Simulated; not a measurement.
# NTh, a composed functional: a self-consistent calculation at fixed positions

Program: an electronic-structure code (development build), plane waves with its own PAW datasets. The cell matches entry 1537672 of the Crystallography Open Database, at 0.988 times its volume per atom.

## Input

Lengths are in Å, energies in eV and positions fractional. Keys for the starting density, mixing and convergence are left out.

```yaml
crystal:
  lattice:
    - [0.0, 2.568686, 2.568686]
    - [2.568686, 0.0, 2.568686]
    - [2.568686, 2.568686, 0.0]
  atoms:
    - { symbol: "N", position: [0.5, 0.5, 0.5] }
    - { symbol: Th, position: [0.0, 0.0, 0.0] }
kpoints:
  mp_grid: { grid: [6, 6, 6], shift: [0.0, 0.0, 0.0] }
magnetization:
  spin_polarized: false
scf:
  occupations: { method: fermi_dirac }
  lower_state_search: "off"
hamiltonian:
  pseudopotentials: { kind: paw }
  xc:
    exchange: { pbe: { weight: 1.0, kappa: 1.07, mu: 0.18 } }
    correlation: pbe
basis:
  ecutwfc: 420
```

## Result

- Free energy: -13546.2212 eV per cell, -6773.1106 eV per atom (its zero depends on the PAW datasets)
- Energy extrapolated to zero smearing: -13546.2137 eV per cell
- Valence electrons: 17
- k-points at the start of the run: 16
- Spin: not polarised

Electrons near each atom are the smooth valence density's integral over a sphere (radii in Å: N 1.02, Th 1.40). The spheres may overlap, only waves up to 11 Å⁻¹ are summed, and the values aren't ionic charges.

| Atom | Electrons |
|---|---|
| N 1 | 4.84 |
| Th 2 | 8.69 |

Long-wave Fourier components of the smooth valence density, as its integral over the cell times exp(-iG·r), in electrons:

| h k l | d, Å | Re | Im |
|---|---|---|---|
| 0 0 1 | 2.966 | 0.33 | 0.00 |
| 0 1 0 | 2.966 | 0.33 | 0.00 |
| 1 0 0 | 2.966 | 0.33 | 0.00 |
| 1 1 1 | 2.966 | 0.33 | 0.00 |
| 0 1 1 | 2.569 | 5.66 | 0.00 |
| 1 0 1 | 2.569 | 5.66 | 0.00 |
| 1 1 0 | 2.569 | 5.66 | 0.00 |
| 0 1 -1 | 1.816 | 2.19 | 0.00 |
| 1 0 -1 | 1.816 | 2.19 | 0.00 |
| 1 1 2 | 1.816 | 2.19 | 0.00 |
| 1 2 1 | 1.816 | 2.19 | 0.00 |
| 1 -1 0 | 1.816 | 2.19 | 0.00 |
| 2 1 1 | 1.816 | 2.19 | 0.00 |
| 0 1 2 | 1.549 | -1.16 | 0.00 |

This state isn't known to be the ground state.
